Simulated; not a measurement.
# SbRhMn, PBE: a self-consistent calculation at fixed positions

Program: an electronic-structure code (development build), plane waves with its own PAW datasets. The cell is strained, with displaced atoms. It was generated, and needn't be a real material.

## Input

Lengths are in Å, energies in eV and positions fractional. Keys for the starting density, mixing and convergence are left out.

```yaml
crystal:
  lattice:
    - [-0.030268, 3.243743, 3.213978]
    - [3.131653, 0.010349, 3.173361]
    - [3.080461, 3.151934, 0.061542]
  atoms:
    - { symbol: Sb, position: [0.98397, 0.005145, 0.014319] }
    - { symbol: Rh, position: [0.23381, 0.253641, 0.246049] }
    - { symbol: Mn, position: [0.503498, 0.480634, 0.529656] }
kpoints:
  mp_grid: { grid: [5, 5, 5], shift: [0.5, 0.0, 0.0] }
magnetization:
  spin_polarized: false
scf:
  occupations: { method: fermi_dirac }
  lower_state_search: "off"
hamiltonian:
  pseudopotentials: { kind: paw }
  xc: pbe
basis:
  ecutwfc: 420
```

## Result

- Free energy: -16785.0420 eV per cell, -5595.0140 eV per atom (its zero depends on the PAW datasets)
- Energy extrapolated to zero smearing: -16784.8993 eV per cell
- Valence electrons: 47
- k-points at the start of the run: 63
- Spin: not polarised

Electrons near each atom are the smooth valence density's integral over a sphere (radii in Å: Sb 1.40, Rh 1.40, Mn 1.40). The spheres may overlap, only waves up to 11 Å⁻¹ are summed, and the values aren't ionic charges.

| Atom | Electrons |
|---|---|
| Sb 1 | 13.08 |
| Rh 2 | 16.26 |
| Mn 3 | 14.12 |

Long-wave Fourier components of the smooth valence density, as its integral over the cell times exp(-iG·r), in electrons:

| h k l | d, Å | Re | Im |
|---|---|---|---|
| 1 0 0 | 3.708 | -0.07 | -11.1 |
| 1 1 1 | 3.662 | -2.55 | 13.1 |
| 0 1 0 | 3.647 | -1.51 | -14.0 |
| 0 0 1 | 3.569 | -0.87 | -10.9 |
| 1 0 1 | 3.191 | 8.63 | -3.57 |
| 1 1 0 | 3.162 | 8.69 | 0.82 |
| 0 1 1 | 3.120 | 8.58 | -1.82 |
| 2 1 1 | 2.283 | 23.0 | 1.25 |
| 1 -1 0 | 2.260 | 22.8 | 0.66 |
| 1 2 1 | 2.229 | 22.6 | 0.56 |
| 1 0 -1 | 2.213 | 22.2 | 3.19 |
| 0 1 -1 | 2.210 | 22.1 | 2.52 |
| 1 1 2 | 2.202 | 22.0 | -1.97 |
| 2 0 1 | 1.949 | -2.97 | 8.44 |

This state isn't known to be the ground state.
